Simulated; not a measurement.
# Te2Pb2, a composed functional: a self-consistent calculation at fixed positions

Program: an electronic-structure code (development build), plane waves with its own PAW datasets. The cell is disordered. It was generated, and needn't be a real material.

## Input

Lengths are in Å, energies in eV and positions fractional. Keys for the starting density, mixing and convergence are left out.

```yaml
crystal:
  lattice:
    - [5.387556, 1.122491, 0.864915]
    - [-0.002174, 5.293594, -0.287745]
    - [0.061088, -0.201858, 5.305119]
  atoms:
    - { symbol: Te, position: [0.759848, 0.513536, 0.921732] }
    - { symbol: Te, position: [0.197211, 0.967188, 0.835417] }
    - { symbol: Pb, position: [0.66382, 0.049083, 0.37116] }
    - { symbol: Pb, position: [0.19372, 0.563267, 0.298977] }
kpoints:
  mp_grid: { grid: [4, 4, 4], shift: [0.0, 0.0, 0.0] }
magnetization:
  spin_polarized: false
scf:
  occupations: { method: fermi_dirac, width: 0.0604 }
  lower_state_search: "off"
hamiltonian:
  pseudopotentials: { kind: paw }
  xc: { exchange: r2scan, correlation: pbesol }
basis:
  ecutwfc: 500
```

## Result

- Free energy: -37879.3989 eV per cell, -9469.8497 eV per atom (its zero depends on the PAW datasets)
- Energy extrapolated to zero smearing: -37879.3828 eV per cell
- Valence electrons: 60
- k-points at the start of the run: 36
- Spin: not polarised

Electrons near each atom are the smooth valence density's integral over a sphere (radii in Å: Te 1.40, Pb 1.40). The spheres may overlap, only waves up to 11 Å⁻¹ are summed, and the values aren't ionic charges.

| Atom | Electrons |
|---|---|
| Te 1 | 13.98 |
| Te 2 | 13.98 |
| Pb 3 | 11.79 |
| Pb 4 | 11.81 |

Long-wave Fourier components of the smooth valence density, as its integral over the cell times exp(-iG·r), in electrons:

| h k l | d, Å | Re | Im |
|---|---|---|---|
| 1 0 0 | 5.377 | 3.26 | -0.22 |
| 0 0 1 | 5.200 | 7.46 | -0.81 |
| 0 1 0 | 5.160 | 0.10 | 4.71 |
| 1 1 0 | 4.190 | 2.52 | -2.68 |
| 1 0 1 | 4.129 | 6.40 | 5.77 |
| 0 1 -1 | 3.920 | -6.75 | -3.13 |
| 0 1 1 | 3.451 | -8.18 | 8.17 |
| 1 0 -1 | 3.441 | 3.10 | -1.97 |
| 1 -1 0 | 3.384 | -10.3 | -9.24 |
| 1 1 1 | 3.325 | 28.4 | -16.5 |
| 1 1 -1 | 3.204 | -22.6 | -25.4 |
| 1 -1 1 | 3.132 | 28.4 | -8.42 |
| 2 0 0 | 2.688 | -23.1 | -14.2 |
| 2 1 0 | 2.621 | 4.28 | -10.5 |

This state isn't known to be the ground state.
